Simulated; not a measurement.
# Ru8Ga, r2SCAN: a self-consistent calculation at fixed positions

Program: an electronic-structure code (development build), plane waves with its own PAW datasets. The system is an isolated atom, molecule or cluster in a periodic box.

## Input

Lengths are in Å, energies in eV and positions fractional. Keys for the starting density, mixing and convergence are left out.

```yaml
crystal:
  lattice:
    - [14.373696, 0.0, 0.0]
    - [0.0, 14.373696, 0.0]
    - [0.0, 0.0, 14.373696]
  atoms:
    - { symbol: Ru, position: [0.388381362, 0.388381362, 0.388381362] }
    - { symbol: Ru, position: [0.611618638, 0.611618638, 0.388381362] }
    - { symbol: Ru, position: [0.611618638, 0.388381362, 0.611618638] }
    - { symbol: Ru, position: [0.611618638, 0.388381362, 0.388381362] }
    - { symbol: Ru, position: [0.388381362, 0.611618638, 0.611618638] }
    - { symbol: Ru, position: [0.388381362, 0.611618638, 0.388381362] }
    - { symbol: Ru, position: [0.388381362, 0.388381362, 0.611618638] }
    - { symbol: Ru, position: [0.611618638, 0.611618638, 0.611618638] }
    - { symbol: Ga, position: [0.5, 0.5, 0.5] }
kpoints:
  mp_grid: { grid: [1, 1, 1], shift: [0.0, 0.0, 0.0] }
magnetization:
  spin_polarized: false
scf:
  occupations: { method: fermi_dirac }
  lower_state_search: "off"
hamiltonian:
  pseudopotentials: { kind: paw }
  xc: r2scan
total_charge: 1
basis:
  ecutwfc: 500
```

## Result

- Free energy: -50869.6534 eV per cell, -5652.1837 eV per atom (its zero depends on the PAW datasets)
- Energy extrapolated to zero smearing: -50869.1661 eV per cell
- Valence electrons: 140
- k-points at the start of the run: 1
- Spin: not polarised

Electrons near each atom are the smooth valence density's integral over a sphere (radii in Å: Ru 1.40, Ga 1.40). The spheres may overlap, only waves up to 11 Å⁻¹ are summed, and the values aren't ionic charges.

| Atom | Electrons |
|---|---|
| Ru 1 | 14.52 |
| Ru 2 | 14.52 |
| Ru 3 | 14.52 |
| Ru 4 | 14.52 |
| Ru 5 | 14.52 |
| Ru 6 | 14.52 |
| Ru 7 | 14.52 |
| Ru 8 | 14.52 |
| Ga 9 | 11.90 |

Long-wave Fourier components of the smooth valence density, as its integral over the cell times exp(-iG·r), in electrons:

| h k l | d, Å | Re | Im |
|---|---|---|---|
| 0 0 1 | 14.374 | -108 | 0.00 |
| 0 1 0 | 14.374 | -108 | 0.00 |
| 1 0 0 | 14.374 | -108 | 0.00 |
| 0 1 1 | 10.164 | 83.6 | 0.00 |
| 0 1 -1 | 10.164 | 83.6 | 0.00 |
| 1 0 1 | 10.164 | 83.6 | 0.00 |
| 1 0 -1 | 10.164 | 83.6 | 0.00 |
| 1 1 0 | 10.164 | 83.6 | 0.00 |
| 1 -1 0 | 10.164 | 83.6 | 0.00 |
| 1 1 1 | 8.299 | -65.4 | 0.00 |
| 1 1 -1 | 8.299 | -65.4 | 0.00 |
| 1 -1 1 | 8.299 | -65.4 | 0.00 |
| 1 -1 -1 | 8.299 | -65.4 | 0.00 |
| 0 0 2 | 7.187 | 32.3 | 0.00 |

This state isn't known to be the ground state.
